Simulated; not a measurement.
# Pt2Os, r2SCAN: a self-consistent calculation at fixed positions

Program: an electronic-structure code (development build), plane waves with its own PAW datasets. The cell is a known structure type with other elements put in, then strained and with its atoms displaced. It was generated, and needn't be a real material.

## Input

Lengths are in Å, energies in eV and positions fractional. Keys for the starting density, mixing and convergence are left out.

```yaml
crystal:
  lattice:
    - [-0.192909, 0.0525, 3.67865]
    - [2.648091, -0.054279, -0.135448]
    - [1.339071, 4.024864, -1.85175]
  atoms:
    - { symbol: Pt, position: [0.327269, 0.634937, 0.694769] }
    - { symbol: Pt, position: [0.634507, 0.427965, 0.278728] }
    - { symbol: Os, position: [0.013436, 0.059716, 0.012803] }
kpoints:
  mp_grid: { grid: [5, 7, 5], shift: [0.5, 0.5, 0.0] }
magnetization:
  spin_polarized: false
scf:
  occupations: { method: fermi_dirac }
  lower_state_search: "off"
hamiltonian:
  pseudopotentials: { kind: paw }
  xc: r2scan
basis:
  ecutwfc: 500
```

## Result

- Free energy: -36468.3501 eV per cell, -12156.1167 eV per atom (its zero depends on the PAW datasets)
- Energy extrapolated to zero smearing: -36468.2994 eV per cell
- Valence electrons: 52
- k-points at the start of the run: 88
- Spin: not polarised

Electrons near each atom are the smooth valence density's integral over a sphere (radii in Å: Pt 1.40, Os 1.40). The spheres may overlap, only waves up to 11 Å⁻¹ are summed, and the values aren't ionic charges.

| Atom | Electrons |
|---|---|
| Pt 1 | 17.72 |
| Pt 2 | 17.83 |
| Os 3 | 15.62 |

Long-wave Fourier components of the smooth valence density, as its integral over the cell times exp(-iG·r), in electrons:

| h k l | d, Å | Re | Im |
|---|---|---|---|
| 0 0 1 | 4.075 | 4.55 | -1.51 |
| 1 0 0 | 3.373 | -3.41 | -2.50 |
| 1 0 -1 | 3.311 | -5.25 | -0.60 |
| 0 1 0 | 2.537 | -7.23 | 0.10 |
| 0 1 1 | 2.480 | -0.14 | -2.45 |
| 1 -1 -1 | 2.252 | 20.5 | 5.76 |
| 1 0 1 | 2.208 | 19.8 | 1.86 |
| 1 0 -2 | 2.157 | 18.9 | -0.15 |
| 1 1 0 | 2.043 | 17.3 | -3.33 |
| 0 0 2 | 2.037 | -6.12 | -2.78 |
| 1 -1 0 | 2.012 | 4.45 | 1.30 |
| 1 -1 -2 | 1.932 | -1.18 | 1.25 |
| 0 1 -1 | 1.929 | 13.6 | -3.98 |
| 0 1 2 | 1.857 | 14.8 | -2.58 |

This state isn't known to be the ground state.
